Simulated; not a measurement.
# La2P2Se2, PBE: a self-consistent calculation at fixed positions

Program: an electronic-structure code (development build), plane waves with its own PAW datasets. The cell is a known structure type with other elements put in, at an estimated volume. It was generated, and needn't be a real material.

## Input

Lengths are in Å, energies in eV and positions fractional. Keys for the starting density, mixing and convergence are left out.

```yaml
crystal:
  lattice:
    - [0.0, 0.0, 5.219997]
    - [3.748523, 0.0, 0.0]
    - [1.874262, 6.67523, -2.609999]
  atoms:
    - { symbol: La, position: [0.6188, 0.8812, 0.2376] }
    - { symbol: La, position: [0.3812, 0.1188, 0.7624] }
    - { symbol: P, position: [0.221, 0.5, 0.0] }
    - { symbol: P, position: [0.779, 0.5, 0.0] }
    - { symbol: Se, position: [0.211, 0.789, 0.422] }
    - { symbol: Se, position: [0.789, 0.211, 0.578] }
kpoints:
  mp_grid: { grid: [4, 5, 3], shift: [0.5, 0.5, 0.0] }
magnetization:
  spin_polarized: false
scf:
  occupations: { method: cold, width: 0.0128 }
  lower_state_search: "off"
hamiltonian:
  pseudopotentials: { kind: paw }
  xc: pbe
basis:
  ecutwfc: 420
```

## Result

- Free energy: -24954.3831 eV per cell, -4159.0639 eV per atom (its zero depends on the PAW datasets)
- Energy extrapolated to zero smearing: -24954.3830 eV per cell
- Valence electrons: 64
- k-points at the start of the run: 30
- Spin: not polarised

Electrons near each atom are the smooth valence density's integral over a sphere (radii in Å: La 1.40, P 1.39, Se 1.40). The spheres may overlap, only waves up to 11 Å⁻¹ are summed, and the values aren't ionic charges.

| Atom | Electrons |
|---|---|
| La 1 | 8.43 |
| La 2 | 8.43 |
| P 3 | 4.60 |
| P 4 | 4.60 |
| Se 5 | 15.06 |
| Se 6 | 15.06 |

Long-wave Fourier components of the smooth valence density, as its integral over the cell times exp(-iG·r), in electrons:

| h k l | d, Å | Re | Im |
|---|---|---|---|
| 0 0 1 | 6.675 | -16.3 | 0.00 |
| 1 0 0 | 4.862 | -2.71 | 0.00 |
| 1 0 -1 | 4.862 | -2.71 | 0.00 |
| 0 1 1 | 3.609 | 8.77 | 0.00 |
| 0 1 0 | 3.609 | 8.77 | 0.00 |
| 1 0 1 | 3.386 | -8.96 | 0.00 |
| 1 0 -2 | 3.386 | -8.96 | 0.00 |
| 0 0 2 | 3.338 | 7.94 | 0.00 |
| 1 1 0 | 3.045 | 13.2 | 0.00 |
| 1 -1 -1 | 3.045 | 13.2 | 0.00 |
| 0 1 2 | 2.867 | -21.9 | 0.00 |
| 0 1 -1 | 2.867 | -21.9 | 0.00 |
| 1 1 1 | 2.770 | -19.2 | 0.00 |
| 1 1 -1 | 2.770 | -19.2 | 0.00 |

This state isn't known to be the ground state.
